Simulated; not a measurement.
# P2SrOs2, PBE: a self-consistent calculation at fixed positions

Program: an electronic-structure code (development build), plane waves with its own PAW datasets. The cell is a known structure type with other elements put in, then strained and with its atoms displaced. It was generated, and needn't be a real material.

## Input

Lengths are in Å, energies in eV and positions fractional. Keys for the starting density, mixing and convergence are left out.

```yaml
crystal:
  lattice:
    - [-0.001616, 3.886306, 0.002058]
    - [3.918961, -0.001616, -0.000477]
    - [1.959402, 1.939196, -5.980266]
  atoms:
    - { symbol: P, position: [0.384282, 0.376767, 0.292254] }
    - { symbol: P, position: [0.654756, 0.68666, 0.715868] }
    - { symbol: Sr, position: [0.035476, 0.006718, 0.987075] }
    - { symbol: Os, position: [0.742842, 0.219146, 0.502197] }
    - { symbol: Os, position: [0.220596, 0.720938, 0.530376] }
kpoints:
  mp_grid: { grid: [5, 5, 3], shift: [0.0, 0.0, 0.5] }
magnetization:
  spin_polarized: false
scf:
  occupations: { method: fermi_dirac }
  lower_state_search: "off"
hamiltonian:
  pseudopotentials: { kind: paw }
  xc: pbe
basis:
  ecutwfc: 420
```

## Result

- Free energy: -27826.6489 eV per cell, -5565.3298 eV per atom (its zero depends on the PAW datasets)
- Energy extrapolated to zero smearing: -27826.6069 eV per cell
- Valence electrons: 52
- k-points at the start of the run: 38
- Spin: not polarised

Electrons near each atom are the smooth valence density's integral over a sphere (radii in Å: P 1.39, Sr 1.40, Os 1.40). The spheres may overlap, only waves up to 11 Å⁻¹ are summed, and the values aren't ionic charges.

| Atom | Electrons |
|---|---|
| P 1 | 5.24 |
| P 2 | 5.80 |
| Sr 3 | 8.07 |
| Os 4 | 15.47 |
| Os 5 | 15.40 |

Long-wave Fourier components of the smooth valence density, as its integral over the cell times exp(-iG·r), in electrons:

| h k l | d, Å | Re | Im |
|---|---|---|---|
| 0 0 1 | 5.981 | -21.3 | 3.52 |
| 0 1 1 | 3.724 | 0.28 | 0.82 |
| 0 1 0 | 3.724 | 3.03 | 0.38 |
| 1 0 0 | 3.697 | 3.75 | -0.68 |
| 1 0 1 | 3.695 | 3.18 | -0.40 |
| 0 0 2 | 2.990 | 18.7 | -2.74 |
| 0 1 2 | 2.795 | 9.80 | -0.18 |
| 0 1 -1 | 2.795 | 8.25 | -0.59 |
| 1 0 -1 | 2.784 | 3.98 | -2.11 |
| 1 0 2 | 2.782 | 5.07 | -0.56 |
| 1 -1 0 | 2.761 | -9.51 | 0.74 |
| 1 1 1 | 2.758 | -9.41 | -5.25 |
| 1 -1 -1 | 2.507 | 17.8 | -0.52 |
| 1 -1 1 | 2.506 | 17.3 | -2.99 |

This state isn't known to be the ground state.
